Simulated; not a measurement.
# O6Cd2TeMg, a composed functional: a self-consistent calculation at fixed positions

Program: an electronic-structure code (development build), plane waves with its own PAW datasets. The cell is a known structure type with other elements put in, then strained and with its atoms displaced. It was generated, and needn't be a real material.

## Input

Lengths are in Å, energies in eV and positions fractional. Keys for the starting density, mixing and convergence are left out.

```yaml
crystal:
  lattice:
    - [-0.022919, 3.664195, 3.752076]
    - [3.67031, -0.003551, 3.732708]
    - [3.713578, 3.688096, -0.046819]
  atoms:
    - { symbol: O, position: [0.74936, 0.264041, 0.217458] }
    - { symbol: O, position: [0.260892, 0.734086, 0.25301] }
    - { symbol: O, position: [0.246167, 0.746684, 0.708278] }
    - { symbol: O, position: [0.733685, 0.254947, 0.716685] }
    - { symbol: O, position: [0.279755, 0.27155, 0.717796] }
    - { symbol: O, position: [0.729867, 0.731162, 0.261573] }
    - { symbol: Cd, position: [0.250223, 0.257563, 0.272083] }
    - { symbol: Cd, position: [0.732524, 0.760871, 0.749295] }
    - { symbol: Te, position: [0.481132, 0.50183, 0.471214] }
    - { symbol: Mg, position: [0.965836, 0.98827, 0.038025] }
kpoints:
  mp_grid: { grid: [3, 3, 3], shift: [0, 0, 0] }
magnetization:
  spin_polarized: false
scf:
  occupations: { method: fermi_dirac }
hamiltonian:
  pseudopotentials: { kind: paw }
  xc:
    exchange: pbe
    correlation: pbe
    exx: { coeff: 0.166, omega: 0.246 }
basis:
  ecutwfc: 420
```

## Result

The hybrid ran on the mesh above. Its free energy and density were then corrected to a 4×4×4 mesh, by adding the change that a PBE run showed between the two meshes.

- Free energy: -28816.1255 eV per cell, -2881.6125 eV per atom (its zero depends on the PAW datasets)
- Valence electrons: 102
- k-points at the start of the run: 14
- Spin: not polarised

Electrons near each atom are the smooth valence density's integral over a sphere (radii in Å: O 0.95, Cd 1.40, Te 1.40, Mg 1.40). The spheres may overlap, only waves up to 11 Å⁻¹ are summed, and the values aren't ionic charges.

| Atom | Electrons |
|---|---|
| O 1 | 5.97 |
| O 2 | 6.17 |
| O 3 | 5.91 |
| O 4 | 5.88 |
| O 5 | 6.08 |
| O 6 | 5.94 |
| Cd 7 | 18.45 |
| Cd 8 | 18.42 |
| Te 9 | 18.14 |
| Mg 10 | 10.89 |

Long-wave Fourier components of the smooth valence density, as its integral over the cell times exp(-iG·r), in electrons:

| h k l | d, Å | Re | Im |
|---|---|---|---|
| 0 0 1 | 4.333 | -8.84 | -4.09 |
| 1 0 0 | 4.296 | -7.82 | 0.35 |
| 0 1 0 | 4.267 | -5.75 | 0.69 |
| 1 1 1 | 4.262 | -3.17 | -3.52 |
| 1 1 0 | 3.765 | -1.52 | 4.22 |
| 0 1 1 | 3.703 | -1.44 | 4.17 |
| 1 0 1 | 3.678 | -1.87 | 5.08 |
| 1 0 -1 | 2.664 | 30.9 | 7.45 |
| 0 1 -1 | 2.641 | 30.6 | -0.34 |
| 2 1 1 | 2.621 | 30.0 | 5.15 |
| 1 2 1 | 2.617 | 30.5 | -0.20 |
| 1 1 2 | 2.616 | 30.5 | -5.68 |
| 1 -1 0 | 2.602 | 30.5 | 4.30 |
| 1 1 -1 | 2.279 | 1.41 | 3.49 |

This state isn't known to be the ground state.
